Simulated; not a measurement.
# Bi2O6Al2, a composed functional: a self-consistent calculation at fixed positions

Program: an electronic-structure code (development build), plane waves with its own PAW datasets. The cell is a slab in vacuum. It was generated, and needn't be a real material.

## Input

Lengths are in Å, energies in eV and positions fractional. Keys for the starting density, mixing and convergence are left out.

```yaml
crystal:
  lattice:
    - [7.566954, 0.0, 0.0]
    - [-0.406474, -5.638413, 0.0]
    - [0.0, 0.0, 12.086177]
  atoms:
    - { symbol: Bi, position: [0.200996, 0.209447, 0.087395] }
    - { symbol: Bi, position: [0.705734, 0.224283, 0.091871] }
    - { symbol: O, position: [0.482787, 0.988956, 0.164662] }
    - { symbol: O, position: [0.532732, 0.488621, 0.17812] }
    - { symbol: O, position: [0.233507, 0.674874, 0.04967] }
    - { symbol: O, position: [0.997434, 0.441227, 0.16052] }
    - { symbol: O, position: [0.01965, 0.956531, 0.170553] }
    - { symbol: O, position: [0.742165, 0.712627, 0.0515] }
    - { symbol: Al, position: [0.478463, 0.708796, 0.068694] }
    - { symbol: Al, position: [0.988072, 0.719534, 0.062993] }
kpoints:
  mp_grid: { grid: [3, 3, 1], shift: [0.0, 0.5, 0.0] }
magnetization:
  spin_polarized: false
scf:
  occupations: { method: fermi_dirac }
  lower_state_search: "off"
hamiltonian:
  pseudopotentials: { kind: paw }
  xc: { exchange: r2scan, correlation: pbe }
basis:
  ecutwfc: 500
```

## Result

- Free energy: -29307.9186 eV per cell, -2930.7919 eV per atom (its zero depends on the PAW datasets)
- Energy extrapolated to zero smearing: -29307.9184 eV per cell
- Valence electrons: 72
- k-points at the start of the run: 5
- Spin: not polarised

Electrons near each atom are the smooth valence density's integral over a sphere (radii in Å: Bi 1.40, O 0.95, Al 1.40). The spheres may overlap, only waves up to 11 Å⁻¹ are summed, and the values aren't ionic charges.

| Atom | Electrons |
|---|---|
| Bi 1 | 12.56 |
| Bi 2 | 12.50 |
| O 3 | 5.58 |
| O 4 | 5.58 |
| O 5 | 5.72 |
| O 6 | 5.59 |
| O 7 | 5.63 |
| O 8 | 5.67 |
| Al 9 | 2.82 |
| Al 10 | 3.00 |

Long-wave Fourier components of the smooth valence density, as its integral over the cell times exp(-iG·r), in electrons:

| h k l | d, Å | Re | Im |
|---|---|---|---|
| 0 0 1 | 12.086 | 51.5 | -42.1 |
| 1 0 0 | 7.547 | 0.80 | -0.04 |
| 1 0 1 | 6.402 | 1.45 | -0.28 |
| 1 0 -1 | 6.402 | 0.80 | -0.24 |
| 0 0 2 | 6.043 | 10.2 | -51.1 |
| 0 1 0 | 5.638 | 0.38 | -9.77 |
| 0 1 1 | 5.110 | -7.81 | -7.74 |
| 0 1 -1 | 5.110 | 7.69 | -5.53 |
| 1 0 2 | 4.717 | 1.51 | -1.50 |
| 1 0 -2 | 4.717 | 1.00 | 0.18 |
| 1 -1 0 | 4.681 | 0.09 | -1.68 |
| 1 1 0 | 4.369 | 0.46 | -2.52 |
| 1 -1 1 | 4.365 | -2.20 | -0.48 |
| 1 -1 -1 | 4.365 | 1.53 | -0.33 |

This state isn't known to be the ground state.
